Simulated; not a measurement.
# Be4Eu4Ge4, r2SCAN +U: a self-consistent calculation at fixed positions

Program: an electronic-structure code (development build), plane waves with its own PAW datasets. The cell is a known structure type with other elements put in, then strained and with its atoms displaced. It was generated, and needn't be a real material.

## Input

Lengths are in Å, energies in eV and positions fractional. Keys for the starting density, mixing and convergence are left out.

```yaml
crystal:
  lattice:
    - [7.473554, -0.265729, 0.133795]
    - [-0.161877, 4.669824, 0.11833]
    - [0.151252, 0.219588, 8.670647]
  atoms:
    - { symbol: Be, position: [0.17891, 0.30264, 0.022254] }
    - { symbol: Be, position: [0.35969, 0.758069, 0.57782] }
    - { symbol: Be, position: [0.654113, 0.243636, 0.423479] }
    - { symbol: Be, position: [0.903329, 0.745172, 0.948797] }
    - { symbol: Eu, position: [0.019614, 0.262056, 0.673821] }
    - { symbol: Eu, position: [0.458291, 0.771574, 0.149046] }
    - { symbol: Eu, position: [0.533466, 0.267098, 0.843372] }
    - { symbol: Eu, position: [2.2e-05, 0.74552, 0.306944] }
    - { symbol: Ge, position: [0.237481, 0.277209, 0.396268] }
    - { symbol: Ge, position: [0.215186, 0.789764, 0.902906] }
    - { symbol: Ge, position: [0.755148, 0.234137, 0.127945] }
    - { symbol: Ge, position: [0.722562, 0.833388, 0.569821] }
kpoints:
  mp_grid: { grid: [3, 4, 2], shift: [0.0, 0.0, 0.5] }
magnetization:
  spin_polarized: false
scf:
  occupations: { method: gaussian, width: 0.1434 }
hamiltonian:
  pseudopotentials: { kind: paw }
  xc: r2scan
  hubbard:
    projectors: all-electron-ortho-atomic
    sites: [{ species: Eu, l: f, u_eff: 3.54 }]
basis:
  ecutwfc: 500
```

## Result

- Free energy: -52672.6091 eV per cell, -4389.3841 eV per atom (its zero depends on the PAW datasets)
- Energy extrapolated to zero smearing: -52672.5133 eV per cell
- Valence electrons: 132
- k-points at the start of the run: 12
- Spin: not polarised

Electrons near each atom are the smooth valence density's integral over a sphere (radii in Å: Be 1.31, Eu 1.40, Ge 1.40). The spheres may overlap, only waves up to 11 Å⁻¹ are summed, and the values aren't ionic charges.

| Atom | Electrons |
|---|---|
| Be 1 | 1.40 |
| Be 2 | 1.20 |
| Be 3 | 1.35 |
| Be 4 | 1.36 |
| Eu 5 | 14.58 |
| Eu 6 | 14.62 |
| Eu 7 | 14.60 |
| Eu 8 | 14.58 |
| Ge 9 | 12.82 |
| Ge 10 | 12.98 |
| Ge 11 | 12.80 |
| Ge 12 | 12.83 |

Eigenvalues of the Hubbard occupation matrices (for one spin):

- Eu 5 4f: 0.00 0.01 0.01 0.15 1.00 1.00 1.00
- Eu 6 4f: 0.01 0.01 0.01 0.15 1.00 1.00 1.00
- Eu 7 4f: 0.01 0.01 0.01 0.18 1.00 1.00 1.00
- Eu 8 4f: 0.01 0.01 0.01 0.14 1.00 1.00 1.00

Long-wave Fourier components of the smooth valence density, as its integral over the cell times exp(-iG·r), in electrons:

| h k l | d, Å | Re | Im |
|---|---|---|---|
| 0 0 1 | 8.658 | 3.02 | -4.43 |
| 1 0 0 | 7.456 | 2.86 | -2.93 |
| 1 0 1 | 5.759 | -20.2 | -4.18 |
| 1 0 -1 | 5.546 | -19.9 | -1.57 |
| 0 1 0 | 4.656 | 6.76 | -1.72 |
| 0 0 2 | 4.329 | -7.73 | -0.54 |
| 0 1 1 | 4.194 | 14.6 | 4.53 |
| 1 -1 0 | 4.083 | -7.54 | 5.53 |
| 0 1 -1 | 4.014 | -14.4 | 1.27 |
| 1 1 0 | 3.828 | 2.98 | 5.62 |
| 1 0 2 | 3.807 | 24.7 | 3.42 |
| 1 -1 -1 | 3.729 | -32.2 | -15.8 |
| 2 0 0 | 3.728 | -0.23 | -10.8 |
| 1 0 -2 | 3.683 | -39.0 | -2.67 |

This state isn't known to be the ground state.
